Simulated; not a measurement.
# I2N2Ca3, a composed functional: a self-consistent calculation at fixed positions

Program: an electronic-structure code (development build), plane waves with its own PAW datasets. The cell is a crystal's, with a point defect. It was generated, and needn't be a real material.

## Input

Lengths are in Å, energies in eV and positions fractional. Keys for the starting density, mixing and convergence are left out.

```yaml
crystal:
  lattice:
    - [1.915989, 3.39822, -0.019077]
    - [-1.875362, 3.374763, 0.015732]
    - [-0.199149, -0.011047, 22.005874]
  atoms:
    - { symbol: I, position: [0.415116, 0.322049, 0.744276] }
    - { symbol: I, position: [0.674881, 0.640519, 0.239552] }
    - { symbol: "N", position: [0.045071, 0.013741, 0.000609] }
    - { symbol: "N", position: [0.944174, 0.032567, 0.507617] }
    - { symbol: Ca, position: [0.400376, 0.365807, 0.076788] }
    - { symbol: Ca, position: [0.65975, 0.690928, 0.564949] }
    - { symbol: Ca, position: [0.282166, 0.346147, 0.426627] }
kpoints:
  mp_grid: { grid: [5, 6, 1], shift: [0.0, 0.5, 0.5] }
magnetization:
  spin_polarized: false
scf:
  occupations: { method: fermi_dirac }
  lower_state_search: "off"
hamiltonian:
  pseudopotentials: { kind: paw }
  xc: { exchange: r2scan, correlation: pbe }
basis:
  ecutwfc: 500
```

## Result

- Free energy: -21287.8601 eV per cell, -3041.1229 eV per atom (its zero depends on the PAW datasets)
- Energy extrapolated to zero smearing: -21287.7424 eV per cell
- Valence electrons: 74
- k-points at the start of the run: 15
- Spin: not polarised

Electrons near each atom are the smooth valence density's integral over a sphere (radii in Å: I 1.40, N 1.02, Ca 1.40). The spheres may overlap, only waves up to 11 Å⁻¹ are summed, and the values aren't ionic charges.

| Atom | Electrons |
|---|---|
| I 1 | 14.91 |
| I 2 | 15.01 |
| N 3 | 4.25 |
| N 4 | 4.58 |
| Ca 5 | 8.26 |
| Ca 6 | 8.37 |
| Ca 7 | 8.26 |

Long-wave Fourier components of the smooth valence density, as its integral over the cell times exp(-iG·r), in electrons:

| h k l | d, Å | Re | Im |
|---|---|---|---|
| 0 0 1 | 22.003 | -8.55 | -4.74 |
| 0 0 2 | 11.002 | -5.17 | -10.7 |
| 0 0 3 | 7.334 | -5.05 | -8.18 |
| 0 0 4 | 5.501 | 32.4 | -2.70 |
| 0 0 5 | 4.401 | 3.96 | -2.52 |
| 0 0 6 | 3.667 | -31.6 | -11.9 |
| 1 1 0 | 3.386 | -5.13 | 5.56 |
| 1 1 -1 | 3.347 | 21.3 | -0.87 |
| 1 1 1 | 3.346 | -7.50 | 6.69 |
| 1 0 0 | 3.325 | -16.6 | 0.24 |
| 1 0 -1 | 3.296 | -9.24 | -1.20 |
| 0 1 0 | 3.291 | -13.8 | -6.23 |
| 1 0 1 | 3.280 | 8.54 | -6.80 |
| 0 1 1 | 3.262 | 12.8 | 1.46 |

This state isn't known to be the ground state.
